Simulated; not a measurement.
# Bi2Cl2O2, PBE: a self-consistent calculation at fixed positions

Program: an electronic-structure code (development build), plane waves with its own PAW datasets. The cell is strained, with displaced atoms. It was generated, and needn't be a real material.

## Input

Lengths are in Å, energies in eV and positions fractional. Keys for the starting density, mixing and convergence are left out.

```yaml
crystal:
  lattice:
    - [3.803242, -0.002093, -0.001106]
    - [-0.002093, 3.793748, -0.000402]
    - [-0.002091, -0.00076, 7.17708]
  atoms:
    - { symbol: Bi, position: [0.255316, 0.283428, 0.321717] }
    - { symbol: Bi, position: [0.808366, 0.811316, 0.681792] }
    - { symbol: Cl, position: [0.719183, 0.740589, 0.132443] }
    - { symbol: Cl, position: [0.256826, 0.283455, 0.84495] }
    - { symbol: O, position: [0.635752, 0.278362, 0.450841] }
    - { symbol: O, position: [0.264958, 0.645298, 0.514821] }
kpoints:
  mp_grid: { grid: [5, 5, 3], shift: [0.5, 0.0, 0.5] }
magnetization:
  spin_polarized: false
scf:
  occupations: { method: gaussian, width: 0.0109 }
  lower_state_search: "off"
hamiltonian:
  pseudopotentials: { kind: paw }
  xc: pbe
basis:
  ecutwfc: 420
```

## Result

- Free energy: -28084.2105 eV per cell, -4680.7018 eV per atom (its zero depends on the PAW datasets)
- Energy extrapolated to zero smearing: -28084.2105 eV per cell
- Valence electrons: 56
- k-points at the start of the run: 38
- Spin: not polarised

Electrons near each atom are the smooth valence density's integral over a sphere (radii in Å: Bi 1.40, Cl 1.28, O 0.95). The spheres may overlap, only waves up to 11 Å⁻¹ are summed, and the values aren't ionic charges.

| Atom | Electrons |
|---|---|
| Bi 1 | 13.66 |
| Bi 2 | 12.59 |
| Cl 3 | 6.25 |
| Cl 4 | 6.24 |
| O 5 | 5.95 |
| O 6 | 5.77 |

Long-wave Fourier components of the smooth valence density, as its integral over the cell times exp(-iG·r), in electrons:

| h k l | d, Å | Re | Im |
|---|---|---|---|
| 0 0 1 | 7.177 | -14.5 | -0.67 |
| 1 0 0 | 3.803 | -1.70 | -1.92 |
| 0 1 0 | 3.794 | -3.56 | -1.43 |
| 0 0 2 | 3.588 | -4.93 | 1.84 |
| 1 0 -1 | 3.361 | 9.06 | -2.20 |
| 1 0 1 | 3.360 | -5.69 | 6.44 |
| 0 1 -1 | 3.354 | 13.1 | -2.42 |
| 0 1 1 | 3.354 | -8.05 | 5.62 |
| 1 -1 0 | 2.687 | 13.9 | 1.89 |
| 1 1 0 | 2.684 | -10.5 | 10.6 |
| 1 0 -2 | 2.611 | -16.6 | 2.41 |
| 1 0 2 | 2.609 | 8.65 | -3.54 |
| 0 1 -2 | 2.607 | -21.6 | 3.99 |
| 0 1 2 | 2.607 | 14.4 | -2.51 |

This state isn't known to be the ground state.
